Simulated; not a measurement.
# SCu, revPBE0: a self-consistent calculation at fixed positions

Program: an electronic-structure code (development build), plane waves with its own PAW datasets. The cell is a known structure type with other elements put in, at an estimated volume. It was generated, and needn't be a real material.

## Input

Lengths are in Å, energies in eV and positions fractional. Keys for the starting density, mixing and convergence are left out.

```yaml
crystal:
  lattice:
    - [0.0, 2.469081, 2.469081]
    - [2.469081, 0.0, 2.469081]
    - [2.469081, 2.469081, 0.0]
  atoms:
    - { symbol: S, position: [0.5, 0.5, 0.5] }
    - { symbol: Cu, position: [0.0, 0.0, 0.0], spin: 1.0 }
kpoints:
  mp_grid: { grid: [4, 4, 4], shift: [0, 0, 0] }
magnetization:
  spin_polarized: true
scf:
  occupations: { method: methfessel_paxton, width: 0.0359 }
hamiltonian:
  pseudopotentials: { kind: paw }
  xc: revpbe0
basis:
  ecutwfc: 420
```

## Result

The hybrid ran on the mesh above. Its free energy and density were then corrected to a 6×6×6 mesh, by adding the change that a revPBE run showed between the two meshes.

- Free energy: -7531.5782 eV per cell, -3765.7891 eV per atom (its zero depends on the PAW datasets)
- Valence electrons: 25
- Spin: collinear
- Total spin moment of the cell: about 0.0 μB

Electrons near each atom are the smooth valence density's integral over a sphere (radii in Å: S 1.32, Cu 1.40). The spheres may overlap, only waves up to 11 Å⁻¹ are summed, and the values aren't ionic charges. The spin moments are the program's own, from other spheres that don't overlap.

| Atom | Electrons | Spin moment, μB |
|---|---|---|
| S 1 | 5.37 | 0.08 |
| Cu 2 | 18.44 | 0.03 |

Long-wave Fourier components of the smooth valence density, as its integral over the cell times exp(-iG·r), in electrons:

| h k l | d, Å | Re | Im |
|---|---|---|---|
| 0 0 1 | 2.851 | 11.9 | 0.00 |
| 0 1 0 | 2.851 | 11.9 | 0.00 |
| 1 0 0 | 2.851 | 11.9 | 0.00 |
| 1 1 1 | 2.851 | 11.9 | 0.00 |
| 0 1 1 | 2.469 | 14.9 | 0.00 |
| 1 0 1 | 2.469 | 14.8 | 0.00 |
| 1 1 0 | 2.469 | 14.9 | 0.00 |
| 0 1 -1 | 1.746 | 10.5 | 0.00 |
| 1 0 -1 | 1.746 | 10.5 | 0.00 |
| 1 1 2 | 1.746 | 10.5 | 0.00 |
| 1 2 1 | 1.746 | 10.5 | 0.00 |
| 1 -1 0 | 1.746 | 10.5 | 0.00 |
| 2 1 1 | 1.746 | 10.5 | 0.00 |
| 0 1 2 | 1.489 | 8.64 | 0.00 |

This state isn't known to be the ground state.
